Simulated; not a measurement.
# InP, r2SCAN: a self-consistent calculation at fixed positions

Program: an electronic-structure code (development build), plane waves with its own PAW datasets. The cell matches entry 1010146 of the Crystallography Open Database, at 1.008 times its volume per atom.

## Input

Lengths are in Å, energies in eV and positions fractional. Keys for the starting density, mixing and convergence are left out.

```yaml
crystal:
  lattice:
    - [0.0, 2.93783405, 2.93783405]
    - [2.93783405, 0.0, 2.93783405]
    - [2.93783405, 2.93783405, 0.0]
  atoms:
    - { symbol: In, position: [0.0, 0.0, 0.0] }
    - { symbol: P, position: [0.25, 0.25, 0.25] }
kpoints:
  mp_grid: { grid: [5, 5, 5], shift: [0.0, 0.0, 0.0] }
magnetization:
  spin_polarized: false
scf:
  occupations: { method: fermi_dirac, width: 0.0113 }
  lower_state_search: "off"
hamiltonian:
  pseudopotentials: { kind: paw }
  xc: r2scan
basis:
  ecutwfc: 500
```

## Result

- Free energy: -6371.7056 eV per cell, -3185.8528 eV per atom (its zero depends on the PAW datasets)
- Energy extrapolated to zero smearing: -6371.7056 eV per cell
- Valence electrons: 18
- k-points at the start of the run: 10
- Spin: not polarised

Electrons near each atom are the smooth valence density's integral over a sphere (radii in Å: In 1.40, P 1.39). The spheres may overlap, only waves up to 11 Å⁻¹ are summed, and the values aren't ionic charges.

| Atom | Electrons |
|---|---|
| In 1 | 11.56 |
| P 2 | 4.61 |

Long-wave Fourier components of the smooth valence density, as its integral over the cell times exp(-iG·r), in electrons:

| h k l | d, Å | Re | Im |
|---|---|---|---|
| 0 0 1 | 3.392 | 8.32 | -2.33 |
| 0 1 0 | 3.392 | 8.32 | -2.33 |
| 1 0 0 | 3.392 | 8.32 | -2.33 |
| 1 1 1 | 3.392 | 8.32 | 2.33 |
| 0 1 1 | 2.938 | 5.71 | 0.00 |
| 1 0 1 | 2.938 | 5.71 | 0.00 |
| 1 1 0 | 2.938 | 5.71 | 0.00 |
| 1 2 1 | 2.077 | 5.43 | 0.00 |
| 2 1 1 | 2.077 | 5.43 | 0.00 |
| 0 1 -1 | 2.077 | 5.43 | 0.00 |
| 1 0 -1 | 2.077 | 5.43 | 0.00 |
| 1 1 2 | 2.077 | 5.43 | 0.00 |
| 1 -1 0 | 2.077 | 5.43 | 0.00 |
| 0 1 2 | 1.772 | 3.90 | -0.04 |

This state isn't known to be the ground state.
